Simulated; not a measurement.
# TiIr, PBE: a self-consistent calculation at fixed positions

Program: an electronic-structure code (development build), plane waves with its own PAW datasets. The cell is a known structure type with other elements put in, at an estimated volume. It was generated, and needn't be a real material.

## Input

Lengths are in Å, energies in eV and positions fractional. Keys for the starting density, mixing and convergence are left out.

```yaml
crystal:
  lattice:
    - [3.115904, 0.0, 0.0]
    - [0.0, 3.115904, 0.0]
    - [0.0, 0.0, 3.115904]
  atoms:
    - { symbol: Ti, position: [0.5, 0.5, 0.5] }
    - { symbol: Ir, position: [0.0, 0.0, 0.0] }
kpoints:
  mp_grid: { grid: [6, 6, 6], shift: [0.5, 0.5, 0.5] }
magnetization:
  spin_polarized: false
scf:
  occupations: { method: gaussian, width: 0.0131 }
  lower_state_search: "off"
hamiltonian:
  pseudopotentials: { kind: paw }
  xc: pbe
basis:
  ecutwfc: 420
```

## Result

- Free energy: -14436.4880 eV per cell, -7218.2440 eV per atom (its zero depends on the PAW datasets)
- Energy extrapolated to zero smearing: -14436.4872 eV per cell
- Valence electrons: 29
- k-points at the start of the run: 10
- Spin: not polarised

Electrons near each atom are the smooth valence density's integral over a sphere (radii in Å: Ti 1.40, Ir 1.40). The spheres may overlap, only waves up to 11 Å⁻¹ are summed, and the values aren't ionic charges.

| Atom | Electrons |
|---|---|
| Ti 1 | 11.18 |
| Ir 2 | 16.08 |

Long-wave Fourier components of the smooth valence density, as its integral over the cell times exp(-iG·r), in electrons:

| h k l | d, Å | Re | Im |
|---|---|---|---|
| 0 0 1 | 3.116 | 2.81 | 0.00 |
| 0 1 0 | 3.116 | 2.81 | 0.00 |
| 1 0 0 | 3.116 | 2.81 | 0.00 |
| 0 1 1 | 2.203 | 12.0 | 0.00 |
| 0 1 -1 | 2.203 | 12.0 | 0.00 |
| 1 0 1 | 2.203 | 12.0 | 0.00 |
| 1 0 -1 | 2.203 | 12.0 | 0.00 |
| 1 1 0 | 2.203 | 12.0 | 0.00 |
| 1 -1 0 | 2.203 | 12.0 | 0.00 |
| 1 1 1 | 1.799 | 0.41 | 0.00 |
| 1 1 -1 | 1.799 | 0.41 | 0.00 |
| 1 -1 1 | 1.799 | 0.41 | 0.00 |
| 1 -1 -1 | 1.799 | 0.41 | 0.00 |
| 0 0 2 | 1.558 | 6.42 | 0.00 |

This state isn't known to be the ground state.
